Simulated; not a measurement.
# Te4MgLa, a composed functional: a self-consistent calculation at fixed positions

Program: an electronic-structure code (development build), plane waves with its own PAW datasets. The cell is a known structure type with other elements put in, at an estimated volume. It was generated, and needn't be a real material.

## Input

Lengths are in Å, energies in eV and positions fractional. Keys for the starting density, mixing and convergence are left out.

```yaml
crystal:
  lattice:
    - [0.0, 4.437313, 4.437313]
    - [4.437313, 0.0, 4.437313]
    - [4.437313, 4.437313, 0.0]
  atoms:
    - { symbol: Te, position: [0.625, 0.625, 0.625] }
    - { symbol: Te, position: [0.125, 0.625, 0.625] }
    - { symbol: Te, position: [0.625, 0.625, 0.125] }
    - { symbol: Te, position: [0.625, 0.125, 0.625] }
    - { symbol: Mg, position: [0.0, 0.0, 0.0] }
    - { symbol: La, position: [0.25, 0.25, 0.25] }
kpoints:
  mp_grid: { grid: [4, 4, 4], shift: [0.0, 0.0, 0.0] }
magnetization:
  spin_polarized: false
scf:
  occupations: { method: fermi_dirac }
  lower_state_search: "off"
hamiltonian:
  pseudopotentials: { kind: paw }
  xc: { exchange: { slater: 0.58, pbe: 0.42 }, correlation: pbe }
basis:
  ecutwfc: 420
```

## Result

- Free energy: -35444.6726 eV per cell, -5907.4454 eV per atom (its zero depends on the PAW datasets)
- Energy extrapolated to zero smearing: -35444.6179 eV per cell
- Valence electrons: 85
- k-points at the start of the run: 8
- Spin: not polarised

Electrons near each atom are the smooth valence density's integral over a sphere (radii in Å: Te 1.40, Mg 1.40, La 1.40). The spheres may overlap, only waves up to 11 Å⁻¹ are summed, and the values aren't ionic charges.

| Atom | Electrons |
|---|---|
| Te 1 | 14.05 |
| Te 2 | 14.05 |
| Te 3 | 14.05 |
| Te 4 | 14.05 |
| Mg 5 | 8.69 |
| La 6 | 8.10 |

Long-wave Fourier components of the smooth valence density, as its integral over the cell times exp(-iG·r), in electrons:

| h k l | d, Å | Re | Im |
|---|---|---|---|
| 0 0 1 | 5.124 | -9.82 | 11.0 |
| 0 1 0 | 5.124 | -9.82 | 11.0 |
| 1 0 0 | 5.124 | -9.82 | 11.0 |
| 1 1 1 | 5.124 | -9.82 | -11.0 |
| 0 1 1 | 4.437 | 1.69 | 0.00 |
| 1 0 1 | 4.437 | 1.69 | 0.00 |
| 1 1 0 | 4.437 | 1.69 | 0.00 |
| 0 1 -1 | 3.138 | 11.3 | 0.00 |
| 1 0 -1 | 3.138 | 11.3 | 0.00 |
| 1 1 2 | 3.138 | 11.3 | 0.00 |
| 1 2 1 | 3.138 | 11.3 | 0.00 |
| 1 -1 0 | 3.138 | 11.3 | 0.00 |
| 2 1 1 | 3.138 | 11.3 | 0.00 |
| 0 1 2 | 2.676 | 18.6 | 15.1 |

This state isn't known to be the ground state.
